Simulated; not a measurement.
# Sb2Eu2Mn2F, PBE: a self-consistent calculation at fixed positions

Program: an electronic-structure code (development build), plane waves with its own PAW datasets. The cell is a crystal's, with a point defect. It was generated, and needn't be a real material.

## Input

Lengths are in Å, energies in eV and positions fractional. Keys for the starting density, mixing and convergence are left out.

```yaml
crystal:
  lattice:
    - [4.321464, 0.015974, -0.004866]
    - [0.015974, 4.273595, -0.029525]
    - [-0.010648, -0.064607, 9.428915]
  atoms:
    - { symbol: Sb, position: [0.009478, 0.522161, 0.320301] }
    - { symbol: Sb, position: [0.52618, 0.990582, 0.681873] }
    - { symbol: Eu, position: [0.460037, 0.99832, 0.136624] }
    - { symbol: Eu, position: [0.014329, 0.52864, 0.865243] }
    - { symbol: Mn, position: [0.99223, 0.026662, 0.50576] }
    - { symbol: Mn, position: [0.529132, 0.51946, 0.502301] }
    - { symbol: F, position: [0.964729, 0.989784, 0.990775] }
kpoints:
  mp_grid: { grid: [4, 4, 2], shift: [0.5, 0.0, 0.5] }
magnetization:
  spin_polarized: false
scf:
  occupations: { method: fermi_dirac }
  lower_state_search: "off"
hamiltonian:
  pseudopotentials: { kind: paw }
  xc: pbe
basis:
  ecutwfc: 420
```

## Result

- Free energy: -39096.6443 eV per cell, -5585.2349 eV per atom (its zero depends on the PAW datasets)
- Energy extrapolated to zero smearing: -39095.5952 eV per cell
- Valence electrons: 101
- k-points at the start of the run: 16
- Spin: not polarised

Electrons near each atom are the smooth valence density's integral over a sphere (radii in Å: Sb 1.40, Eu 1.40, Mn 1.40, F 0.96). The spheres may overlap, only waves up to 11 Å⁻¹ are summed, and the values aren't ionic charges.

| Atom | Electrons |
|---|---|
| Sb 1 | 13.16 |
| Sb 2 | 13.20 |
| Eu 3 | 14.66 |
| Eu 4 | 14.69 |
| Mn 5 | 14.21 |
| Mn 6 | 14.22 |
| F 7 | 6.71 |

Long-wave Fourier components of the smooth valence density, as its integral over the cell times exp(-iG·r), in electrons:

| h k l | d, Å | Re | Im |
|---|---|---|---|
| 0 0 1 | 9.428 | -13.1 | 1.09 |
| 0 0 2 | 4.714 | 13.0 | -0.30 |
| 1 0 0 | 4.321 | 6.62 | 1.20 |
| 0 1 0 | 4.273 | 6.28 | 4.46 |
| 1 0 -1 | 3.932 | 9.53 | -3.14 |
| 1 0 1 | 3.925 | 1.99 | -5.92 |
| 0 1 -1 | 3.912 | 6.81 | -0.97 |
| 0 1 1 | 3.872 | 5.43 | 3.97 |
| 1 0 -2 | 3.189 | 5.94 | -30.4 |
| 0 1 -2 | 3.188 | 7.35 | 32.3 |
| 1 0 2 | 3.182 | 5.76 | 37.5 |
| 0 1 2 | 3.145 | 2.53 | -34.9 |
| 0 0 3 | 3.143 | -14.7 | 2.53 |
| 1 1 0 | 3.050 | -10.9 | -0.03 |

This state isn't known to be the ground state.
